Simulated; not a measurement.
# O6Ti2B2, r2SCAN: a self-consistent calculation at fixed positions

Program: an electronic-structure code (development build), plane waves with its own PAW datasets. The cell is strained, with displaced atoms. It was generated, and needn't be a real material.

## Input

Lengths are in Å, energies in eV and positions fractional. Keys for the starting density, mixing and convergence are left out.

```yaml
crystal:
  lattice:
    - [2.377967, 4.177776, -0.008306]
    - [-2.197965, 4.073852, -0.010243]
    - [-0.057934, -2.761961, 4.984274]
  atoms:
    - { symbol: O, position: [0.9618, 0.259337, 0.765993] }
    - { symbol: O, position: [0.558335, 0.956, 0.775786] }
    - { symbol: O, position: [0.275356, 0.516787, 0.746362] }
    - { symbol: O, position: [0.035532, 0.797978, 0.266595] }
    - { symbol: O, position: [0.405717, 0.044195, 0.219903] }
    - { symbol: O, position: [0.740254, 0.504024, 0.264878] }
    - { symbol: Ti, position: [0.985009, 0.028192, 0.010988] }
    - { symbol: Ti, position: [0.494685, 0.532625, 0.499793] }
    - { symbol: B, position: [0.231398, 0.247665, 0.749882] }
    - { symbol: B, position: [0.705982, 0.771176, 0.223025] }
kpoints:
  mp_grid: { grid: [5, 5, 4], shift: [0.0, 0.5, 0.5] }
magnetization:
  spin_polarized: false
scf:
  occupations: { method: fermi_dirac, width: 0.0183 }
  lower_state_search: "off"
hamiltonian:
  pseudopotentials: { kind: paw }
  xc: r2scan
basis:
  ecutwfc: 500
```

## Result

- Free energy: -8743.8380 eV per cell, -874.3838 eV per atom (its zero depends on the PAW datasets)
- Energy extrapolated to zero smearing: -8743.8311 eV per cell
- Valence electrons: 66
- k-points at the start of the run: 50
- Spin: not polarised

Electrons near each atom are the smooth valence density's integral over a sphere (radii in Å: O 0.95, Ti 1.40, B 1.15). The spheres may overlap, only waves up to 11 Å⁻¹ are summed, and the values aren't ionic charges.

| Atom | Electrons |
|---|---|
| O 1 | 6.00 |
| O 2 | 5.93 |
| O 3 | 5.91 |
| O 4 | 5.83 |
| O 5 | 6.02 |
| O 6 | 6.05 |
| Ti 7 | 11.49 |
| Ti 8 | 11.12 |
| B 9 | 5.43 |
| B 10 | 5.47 |

Long-wave Fourier components of the smooth valence density, as its integral over the cell times exp(-iG·r), in electrons:

| h k l | d, Å | Re | Im |
|---|---|---|---|
| 0 0 1 | 4.978 | 1.56 | -0.55 |
| 1 1 -1 | 3.979 | 0.55 | 1.25 |
| 1 0 0 | 3.931 | -0.45 | -0.48 |
| 0 1 0 | 3.794 | 1.10 | 0.69 |
| 1 1 0 | 3.602 | 8.37 | -4.32 |
| 1 0 -1 | 3.580 | 8.60 | 1.91 |
| 0 1 -1 | 3.479 | 8.54 | -1.44 |
| 1 1 -2 | 2.774 | 18.7 | -0.05 |
| 1 0 1 | 2.751 | 16.7 | -0.25 |
| 0 1 1 | 2.701 | 22.1 | -5.29 |
| 0 0 2 | 2.489 | -12.3 | 0.81 |
| 1 1 1 | 2.413 | -3.60 | -1.09 |
| 1 0 -2 | 2.411 | 1.74 | 0.25 |
| 2 1 -1 | 2.403 | 0.85 | -0.01 |

This state isn't known to be the ground state.
